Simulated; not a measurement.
# Pt4Li8Ir4, r2SCAN: a self-consistent calculation at fixed positions

Program: an electronic-structure code (development build), plane waves with its own PAW datasets. The cell is disordered. It was generated, and needn't be a real material.

## Input

Lengths are in Å, energies in eV and positions fractional. Keys for the starting density, mixing and convergence are left out.

```yaml
crystal:
  lattice:
    - [6.803603, -0.411589, 0.258921]
    - [0.226492, 6.489501, 1.565356]
    - [1.089226, 0.449194, 5.272999]
  atoms:
    - { symbol: Pt, position: [0.225316, 0.07022, 0.008209] }
    - { symbol: Pt, position: [0.799706, 0.828058, 0.237541] }
    - { symbol: Pt, position: [0.042966, 0.676399, 0.941858] }
    - { symbol: Pt, position: [0.57449, 0.12136, 0.203828] }
    - { symbol: Li, position: [0.45954, 0.799095, 0.083314] }
    - { symbol: Li, position: [0.91351, 0.2032, 0.909926] }
    - { symbol: Li, position: [0.756369, 0.011882, 0.692751] }
    - { symbol: Li, position: [0.54168, 0.45208, 0.304323] }
    - { symbol: Li, position: [0.377287, 0.928912, 0.656645] }
    - { symbol: Li, position: [0.076792, 0.92099, 0.488603] }
    - { symbol: Li, position: [0.615644, 0.672833, 0.724872] }
    - { symbol: Li, position: [0.305164, 0.621699, 0.549509] }
    - { symbol: Ir, position: [0.205304, 0.254108, 0.524249] }
    - { symbol: Ir, position: [0.315206, 0.432178, 0.01692] }
    - { symbol: Ir, position: [0.946478, 0.555651, 0.568571] }
    - { symbol: Ir, position: [0.880432, 0.330385, 0.294112] }
kpoints:
  mp_grid: { grid: [3, 3, 4], shift: [0.5, 0.0, 0.0] }
magnetization:
  spin_polarized: false
scf:
  occupations: { method: fermi_dirac }
  lower_state_search: "off"
hamiltonian:
  pseudopotentials: { kind: paw }
  xc: r2scan
basis:
  ecutwfc: 500
```

## Result

- Free energy: -99580.1056 eV per cell, -6223.7566 eV per atom (its zero depends on the PAW datasets)
- Energy extrapolated to zero smearing: -99579.9064 eV per cell
- Valence electrons: 164
- k-points at the start of the run: 19
- Spin: not polarised

Electrons near each atom are the smooth valence density's integral over a sphere (radii in Å: Pt 1.40, Li 1.40, Ir 1.40). The spheres may overlap, only waves up to 11 Å⁻¹ are summed, and the values aren't ionic charges.

| Atom | Electrons |
|---|---|
| Pt 1 | 17.11 |
| Pt 2 | 17.19 |
| Pt 3 | 17.22 |
| Pt 4 | 17.07 |
| Li 5 | 3.11 |
| Li 6 | 3.62 |
| Li 7 | 2.82 |
| Li 8 | 3.34 |
| Li 9 | 3.37 |
| Li 10 | 3.46 |
| Li 11 | 3.19 |
| Li 12 | 3.24 |
| Ir 13 | 16.05 |
| Ir 14 | 16.09 |
| Ir 15 | 16.08 |
| Ir 16 | 16.01 |

Long-wave Fourier components of the smooth valence density, as its integral over the cell times exp(-iG·r), in electrons:

| h k l | d, Å | Re | Im |
|---|---|---|---|
| 1 0 0 | 6.602 | 26.9 | -10.5 |
| 0 1 0 | 6.306 | -5.78 | -13.2 |
| 0 0 1 | 4.961 | 13.8 | -26.3 |
| 1 -1 0 | 4.799 | -1.14 | -10.3 |
| 0 1 1 | 4.728 | -3.44 | -5.75 |
| 1 0 1 | 4.553 | 14.9 | -6.82 |
| 1 1 0 | 4.354 | -36.5 | 16.1 |
| 1 1 1 | 4.188 | 19.4 | 20.9 |
| 1 -1 -1 | 3.573 | -0.44 | -8.76 |
| 1 0 -1 | 3.560 | -32.2 | -24.5 |
| 0 1 -1 | 3.394 | 22.2 | 17.4 |
| 1 -1 1 | 3.338 | 8.01 | -4.72 |
| 2 0 0 | 3.301 | -8.82 | 8.86 |
| 0 2 1 | 3.176 | 23.6 | 0.06 |

This state isn't known to be the ground state.
